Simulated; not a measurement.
# B, r2SCAN: a self-consistent calculation at fixed positions

Program: an electronic-structure code (development build), plane waves with its own PAW datasets. The system is an isolated atom, molecule or cluster in a periodic box.

## Input

Lengths are in Å, energies in eV and positions fractional. Keys for the starting density, mixing and convergence are left out.

```yaml
crystal:
  lattice:
    - [9.20953, 0.0, 0.0]
    - [0.0, 9.20953, 0.0]
    - [0.0, 0.0, 9.20953]
  atoms:
    - { symbol: B, position: [0.5, 0.5, 0.5], spin: 1.0 }
kpoints:
  mp_grid: { grid: [1, 1, 1], shift: [0.0, 0.0, 0.0] }
magnetization:
  spin_polarized: true
scf:
  occupations: { method: fermi_dirac, width: 0.0793 }
hamiltonian:
  pseudopotentials: { kind: paw }
  xc: r2scan
basis:
  ecutwfc: 500
```

## Result

- Free energy: -150.3628 eV per cell, -150.3628 eV per atom (its zero depends on the PAW datasets)
- Energy extrapolated to zero smearing: -150.3626 eV per cell
- Valence electrons: 3
- k-points at the start of the run: 1 (the crystal's symmetry wasn't imposed)
- Spin: collinear
- Total spin moment of the cell: about 1.0 μB

Electrons near each atom are the smooth valence density's integral over a sphere (radii in Å: B 1.15). The spheres may overlap, only waves up to 11 Å⁻¹ are summed, and the values aren't ionic charges. The spin moments are the program's own, from other spheres that don't overlap.

| Atom | Electrons | Spin moment, μB |
|---|---|---|
| B 1 | 1.89 | 1.00 |

Long-wave Fourier components of the smooth valence density, as its integral over the cell times exp(-iG·r), in electrons:

| h k l | d, Å | Re | Im |
|---|---|---|---|
| 0 0 1 | 9.210 | -2.68 | 0.00 |
| 0 1 0 | 9.210 | -2.69 | 0.00 |
| 1 0 0 | 9.210 | -2.69 | 0.00 |
| 0 1 1 | 6.512 | 2.33 | 0.00 |
| 0 1 -1 | 6.512 | 2.50 | 0.00 |
| 1 0 1 | 6.512 | 2.50 | 0.00 |
| 1 0 -1 | 6.512 | 2.33 | 0.00 |
| 1 1 0 | 6.512 | 2.50 | 0.00 |
| 1 -1 0 | 6.512 | 2.34 | 0.00 |
| 1 1 1 | 5.317 | -2.25 | 0.00 |
| 1 1 -1 | 5.317 | -2.24 | 0.00 |
| 1 -1 1 | 5.317 | -2.25 | 0.00 |
| 1 -1 -1 | 5.317 | -1.96 | 0.00 |
| 0 0 2 | 4.605 | 1.95 | 0.00 |

This state isn't known to be the ground state.
